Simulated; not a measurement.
# O2GaLi, r2SCANh: a self-consistent calculation at fixed positions

Program: an electronic-structure code (development build), plane waves with its own PAW datasets. The cell is strained, with displaced atoms. It was generated, and needn't be a real material.

## Input

Lengths are in Å, energies in eV and positions fractional. Keys for the starting density, mixing and convergence are left out.

```yaml
crystal:
  lattice:
    - [2.855743, -0.027154, -0.021059]
    - [-1.451387, 2.377469, -0.005774]
    - [-1.47059, 0.770359, 4.801132]
  atoms:
    - { symbol: O, position: [0.182474, 0.759547, 0.730856] }
    - { symbol: O, position: [0.788199, 0.237301, 0.28667] }
    - { symbol: Ga, position: [0.489889, 0.444848, 0.504627] }
    - { symbol: Li, position: [0.974801, 0.028972, 0.993273] }
kpoints:
  mp_grid: { grid: [5, 5, 2], shift: [0, 0, 0] }
magnetization:
  spin_polarized: false
scf:
  occupations: { method: methfessel_paxton, width: 0.2672 }
hamiltonian:
  pseudopotentials: { kind: paw }
  xc: r2scanh
basis:
  ecutwfc: 500
```

## Result

The hybrid ran on the mesh above. Its free energy and density were then corrected to a 7×8×4 mesh, by adding the change that an r2SCAN run showed between the two meshes.

- Free energy: -5134.7942 eV per cell, -1283.6986 eV per atom (its zero depends on the PAW datasets)
- Valence electrons: 28
- k-points at the start of the run: 26
- Spin: not polarised

Electrons near each atom are the smooth valence density's integral over a sphere (radii in Å: O 0.95, Ga 1.40, Li 1.40). The spheres may overlap, only waves up to 11 Å⁻¹ are summed, and the values aren't ionic charges.

| Atom | Electrons |
|---|---|
| O 1 | 5.92 |
| O 2 | 5.90 |
| Ga 3 | 13.77 |
| Li 4 | 3.55 |

Long-wave Fourier components of the smooth valence density, as the integral over the cell of the density times exp(-iG·r), in electrons:

| h k l | d, Å | Re | Im |
|---|---|---|---|
| 0 0 1 | 4.795 | -10.4 | 0.53 |
| 1 -1 -1 | 2.432 | -7.91 | 2.27 |
| 0 0 2 | 2.398 | 2.46 | 0.47 |
| 1 0 0 | 2.382 | -3.77 | -0.02 |
| 0 1 0 | 2.337 | -5.22 | -2.94 |
| 1 -1 0 | 2.328 | 2.22 | -2.20 |
| 1 0 -1 | 2.310 | 2.12 | -0.17 |
| 0 1 1 | 2.236 | 1.75 | 2.48 |
| 1 -1 -2 | 2.039 | 14.6 | -0.01 |
| 1 0 1 | 1.992 | 13.8 | 0.74 |
| 0 1 -1 | 1.988 | 13.9 | 2.62 |
| 1 0 -2 | 1.871 | -5.09 | -0.67 |
| 1 -1 1 | 1.867 | -1.95 | 2.68 |
| 0 1 2 | 1.814 | -3.36 | -2.16 |

This state isn't known to be the ground state.
